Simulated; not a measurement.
# Li4B2Sn2Se8, PBE: a self-consistent calculation at fixed positions

Program: an electronic-structure code (development build), plane waves with its own PAW datasets. The cell is a known structure type with other elements put in, then strained and with its atoms displaced. It was generated, and needn't be a real material.

## Input

Lengths are in Å, energies in eV and positions fractional. Keys for the starting density, mixing and convergence are left out.

```yaml
crystal:
  lattice:
    - [6.668692, 0.07013, 0.037638]
    - [0.074278, 7.105525, -0.06552]
    - [0.04886, -0.077419, 8.228143]
  atoms:
    - { symbol: Li, position: [0.298903, 0.144933, 0.430362] }
    - { symbol: Li, position: [0.811488, 0.82916, 0.954567] }
    - { symbol: Li, position: [0.327264, 0.657247, 0.183941] }
    - { symbol: Li, position: [0.796158, 0.324913, 0.710489] }
    - { symbol: B, position: [0.815372, 0.326605, 0.220109] }
    - { symbol: B, position: [0.318889, 0.697572, 0.70255] }
    - { symbol: Sn, position: [0.245275, 0.131116, 0.950144] }
    - { symbol: Sn, position: [0.806238, 0.844419, 0.475687] }
    - { symbol: Se, position: [0.388105, 0.315173, 0.20809] }
    - { symbol: Se, position: [0.958537, 0.654375, 0.676098] }
    - { symbol: Se, position: [0.882102, 0.22287, 0.976929] }
    - { symbol: Se, position: [0.457089, 0.821101, 0.476607] }
    - { symbol: Se, position: [0.397057, 0.78599, 0.978898] }
    - { symbol: Se, position: [0.934303, 0.173033, 0.484683] }
    - { symbol: Se, position: [0.444839, 0.325922, 0.724648] }
    - { symbol: Se, position: [0.907193, 0.699032, 0.22597] }
kpoints:
  mp_grid: { grid: [3, 3, 3], shift: [0.5, 0.5, 0.5] }
magnetization:
  spin_polarized: false
scf:
  occupations: { method: methfessel_paxton, width: 0.2754 }
  lower_state_search: "off"
hamiltonian:
  pseudopotentials: { kind: paw }
  xc: pbe
basis:
  ecutwfc: 420
```

## Result

- Free energy: -56933.3325 eV per cell, -3558.3333 eV per atom (its zero depends on the PAW datasets)
- Energy extrapolated to zero smearing: -56933.3261 eV per cell
- Valence electrons: 174
- k-points at the start of the run: 14
- Spin: not polarised

Electrons near each atom are the smooth valence density's integral over a sphere (radii in Å: Li 1.40, B 1.15, Sn 1.40, Se 1.40). The spheres may overlap, only waves up to 11 Å⁻¹ are summed, and the values aren't ionic charges.

| Atom | Electrons |
|---|---|
| Li 1 | 2.91 |
| Li 2 | 2.54 |
| Li 3 | 3.26 |
| Li 4 | 3.12 |
| B 5 | 2.12 |
| B 6 | 2.15 |
| Sn 7 | 12.23 |
| Sn 8 | 12.64 |
| Se 9 | 14.98 |
| Se 10 | 15.08 |
| Se 11 | 15.10 |
| Se 12 | 15.16 |
| Se 13 | 15.03 |
| Se 14 | 15.03 |
| Se 15 | 14.91 |
| Se 16 | 15.09 |

Long-wave Fourier components of the smooth valence density, as its integral over the cell times exp(-iG·r), in electrons:

| h k l | d, Å | Re | Im |
|---|---|---|---|
| 0 0 1 | 8.227 | -3.20 | 1.00 |
| 0 1 0 | 7.103 | 6.77 | 0.81 |
| 1 0 0 | 6.667 | 4.00 | -0.25 |
| 0 1 -1 | 5.427 | -10.2 | -15.1 |
| 0 1 1 | 5.327 | 2.18 | -20.6 |
| 1 0 1 | 5.210 | -4.19 | -21.8 |
| 1 0 -1 | 5.150 | -10.8 | -18.9 |
| 1 1 0 | 4.913 | -9.12 | 0.36 |
| 1 -1 0 | 4.811 | 11.0 | -0.67 |
| 1 1 -1 | 4.226 | 6.01 | -20.2 |
| 1 1 1 | 4.210 | 11.8 | -5.20 |
| 1 -1 1 | 4.192 | -2.62 | -16.2 |
| 1 -1 -1 | 4.115 | -10.6 | 3.52 |
| 0 0 2 | 4.113 | 20.6 | -4.00 |

This state isn't known to be the ground state.
